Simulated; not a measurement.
# MoNi4, r2SCAN: a self-consistent calculation at fixed positions

Program: an electronic-structure code (development build), plane waves with its own PAW datasets. The cell matches entry 1523776 of the Crystallography Open Database, at 0.980 times its volume per atom.

## Input

Lengths are in Å, energies in eV and positions fractional. Keys for the starting density, mixing and convergence are left out.

```yaml
crystal:
  lattice:
    - [-2.84065209, 2.84065209, 1.76994476]
    - [2.84065209, -2.84065209, 1.76994476]
    - [2.84065209, 2.84065209, -1.76994476]
  atoms:
    - { symbol: Mo, position: [0.0, 0.0, 0.0] }
    - { symbol: Ni, position: [0.4, 0.2, 0.6] }
    - { symbol: Ni, position: [0.2, 0.6, 0.8] }
    - { symbol: Ni, position: [0.6, 0.8, 0.4] }
    - { symbol: Ni, position: [0.8, 0.4, 0.2] }
kpoints:
  mp_grid: { grid: [6, 6, 5], shift: [0.0, 0.0, 0.0] }
magnetization:
  spin_polarized: false
scf:
  occupations: { method: tetrahedron }
  lower_state_search: "off"
hamiltonian:
  pseudopotentials: { kind: paw }
  xc: r2scan
basis:
  ecutwfc: 500
```

## Result

- Free energy: -28348.9444 eV per cell, -5669.7889 eV per atom (its zero depends on the PAW datasets)
- Valence electrons: 86
- k-points at the start of the run: 92
- Spin: not polarised

Electrons near each atom are the smooth valence density's integral over a sphere (radii in Å: Mo 1.40, Ni 1.38). The spheres may overlap, only waves up to 11 Å⁻¹ are summed, and the values aren't ionic charges.

| Atom | Electrons |
|---|---|
| Mo 1 | 12.93 |
| Ni 2 | 18.08 |
| Ni 3 | 18.08 |
| Ni 4 | 18.08 |
| Ni 5 | 18.08 |

Long-wave Fourier components of the smooth valence density, as its integral over the cell times exp(-iG·r), in electrons:

| h k l | d, Å | Re | Im |
|---|---|---|---|
| 1 -1 0 | 4.017 | -5.44 | 0.00 |
| 0 0 1 | 4.017 | -5.44 | 0.00 |
| 1 0 -1 | 3.004 | -5.99 | 0.00 |
| 0 1 0 | 3.004 | -5.99 | 0.00 |
| 0 1 -1 | 3.004 | -5.99 | 0.00 |
| 1 0 0 | 3.004 | -5.99 | 0.00 |
| 1 -1 -1 | 2.841 | -6.09 | 0.00 |
| 1 -1 1 | 2.841 | -6.09 | 0.00 |
| 2 -1 -1 | 2.064 | 47.5 | 0.00 |
| 0 1 1 | 2.064 | -6.19 | 0.00 |
| 0 1 -2 | 2.064 | 47.5 | 0.00 |
| 1 0 1 | 2.064 | 47.5 | 0.00 |
| 1 0 -2 | 2.064 | -6.19 | 0.00 |
| 1 -2 0 | 2.064 | 47.5 | 0.00 |

This state isn't known to be the ground state.
